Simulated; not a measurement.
# Ge4Ru4Gd4, r2SCAN: a self-consistent calculation at fixed positions

Program: an electronic-structure code (development build), plane waves with its own PAW datasets. The cell is a known structure type with other elements put in, at an estimated volume. It was generated, and needn't be a real material.

## Input

Lengths are in Å, energies in eV and positions fractional. Keys for the starting density, mixing and convergence are left out.

```yaml
crystal:
  lattice:
    - [6.962677, 0.0, 0.0]
    - [0.0, 4.422941, 0.0]
    - [0.0, 0.0, 7.60673]
  atoms:
    - { symbol: Ge, position: [0.301, 0.25, 0.41] }
    - { symbol: Ge, position: [0.199, 0.75, 0.91] }
    - { symbol: Ge, position: [0.801, 0.25, 0.09] }
    - { symbol: Ge, position: [0.699, 0.75, 0.59] }
    - { symbol: Ru, position: [0.199, 0.25, 0.09] }
    - { symbol: Ru, position: [0.301, 0.75, 0.59] }
    - { symbol: Ru, position: [0.699, 0.25, 0.41] }
    - { symbol: Ru, position: [0.801, 0.75, 0.91] }
    - { symbol: Gd, position: [0.0, 0.25, 0.7] }
    - { symbol: Gd, position: [0.5, 0.75, 0.2] }
    - { symbol: Gd, position: [0.5, 0.25, 0.8] }
    - { symbol: Gd, position: [0.0, 0.75, 0.3] }
kpoints:
  mp_grid: { grid: [3, 4, 3], shift: [0.5, 0.5, 0.0] }
magnetization:
  spin_polarized: false
scf:
  occupations: { method: fermi_dirac }
  lower_state_search: standard
hamiltonian:
  pseudopotentials: { kind: paw }
  xc: r2scan
basis:
  ecutwfc: 500
```

## Result

- Free energy: -78134.3557 eV per cell, -6511.1963 eV per atom (its zero depends on the PAW datasets)
- Energy extrapolated to zero smearing: -78134.0162 eV per cell
- Valence electrons: 192
- k-points at the start of the run: 18 (the crystal's symmetry wasn't imposed)
- Spin: not polarised

Electrons near each atom are the smooth valence density's integral over a sphere (radii in Å: Ge 1.40, Ru 1.40, Gd 1.40). The spheres may overlap, only waves up to 11 Å⁻¹ are summed, and the values aren't ionic charges.

| Atom | Electrons |
|---|---|
| Ge 1 | 13.18 |
| Ge 2 | 13.18 |
| Ge 3 | 13.18 |
| Ge 4 | 13.18 |
| Ru 5 | 15.17 |
| Ru 6 | 15.17 |
| Ru 7 | 15.17 |
| Ru 8 | 15.17 |
| Gd 9 | 15.92 |
| Gd 10 | 15.92 |
| Gd 11 | 15.92 |
| Gd 12 | 15.92 |

Long-wave Fourier components of the smooth valence density, as its integral over the cell times exp(-iG·r), in electrons:

| h k l | d, Å | Re | Im |
|---|---|---|---|
| 1 0 1 | 5.136 | 9.14 | 0.00 |
| 1 0 -1 | 5.136 | 9.14 | 0.00 |
| 0 1 1 | 3.824 | -0.72 | 0.00 |
| 0 1 -1 | 3.824 | 0.71 | 0.00 |
| 0 0 2 | 3.803 | -2.25 | 0.00 |
| 2 0 0 | 3.481 | -21.8 | 0.00 |
| 1 1 1 | 3.352 | -1.20 | 0.00 |
| 1 1 -1 | 3.352 | -1.19 | 0.00 |
| 1 -1 1 | 3.352 | 1.19 | 0.00 |
| 1 -1 -1 | 3.352 | 1.20 | 0.00 |
| 1 0 2 | 3.338 | -1.28 | 0.00 |
| 1 0 -2 | 3.338 | 1.28 | 0.00 |
| 2 0 1 | 3.166 | -0.19 | 0.00 |
| 2 0 -1 | 3.166 | 0.19 | 0.00 |

This state isn't known to be the ground state.
